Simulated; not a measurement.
# PbI2, PBE: a self-consistent calculation at fixed positions

Program: an electronic-structure code (development build), plane waves with its own PAW datasets. The system is an isolated atom, molecule or cluster in a periodic box.

## Input

Lengths are in Å, energies in eV and positions fractional. Keys for the starting density, mixing and convergence are left out.

```yaml
crystal:
  lattice:
    - [14.030197, 0.0, 0.0]
    - [0.0, 13.508575, 0.0]
    - [0.0, 0.0, 16.465938]
  atoms:
    - { symbol: Pb, position: [0.513175801, 0.495643373, 0.501172898] }
    - { symbol: I, position: [0.579080482, 0.562827064, 0.358654551] }
    - { symbol: I, position: [0.420919518, 0.437172936, 0.641345449] }
kpoints:
  mp_grid: { grid: [1, 1, 1], shift: [0.0, 0.0, 0.0] }
magnetization:
  spin_polarized: false
scf:
  occupations: { method: fermi_dirac }
  lower_state_search: "off"
hamiltonian:
  pseudopotentials: { kind: paw }
  xc: pbe
basis:
  ecutwfc: 420
```

## Result

- Free energy: -26931.7291 eV per cell, -8977.2430 eV per atom (its zero depends on the PAW datasets)
- Energy extrapolated to zero smearing: -26931.7278 eV per cell
- Valence electrons: 48
- k-points at the start of the run: 1
- Spin: not polarised

Electrons near each atom are the smooth valence density's integral over a sphere (radii in Å: Pb 1.40, I 1.40). The spheres may overlap, only waves up to 11 Å⁻¹ are summed, and the values aren't ionic charges.

| Atom | Electrons |
|---|---|
| Pb 1 | 11.95 |
| I 2 | 15.13 |
| I 3 | 15.10 |

Long-wave Fourier components of the smooth valence density, as its integral over the cell times exp(-iG·r), in electrons:

| h k l | d, Å | Re | Im |
|---|---|---|---|
| 0 0 1 | 16.466 | -34.5 | 0.13 |
| 1 0 0 | 14.030 | -42.5 | 1.07 |
| 0 1 0 | 13.509 | -43.9 | -0.37 |
| 1 0 1 | 10.679 | 43.0 | -1.17 |
| 1 0 -1 | 10.679 | 18.8 | -0.94 |
| 0 1 1 | 10.444 | 41.6 | 0.24 |
| 0 1 -1 | 10.444 | 22.0 | 0.48 |
| 1 1 0 | 9.731 | 33.0 | -0.68 |
| 1 -1 0 | 9.731 | 44.8 | -1.39 |
| 1 1 1 | 8.377 | -44.1 | 0.78 |
| 1 1 -1 | 8.377 | -5.73 | 0.57 |
| 1 -1 1 | 8.377 | -34.7 | 1.48 |
| 1 -1 -1 | 8.377 | -29.7 | 1.26 |
| 0 0 2 | 8.233 | 5.84 | -0.22 |

This state isn't known to be the ground state.
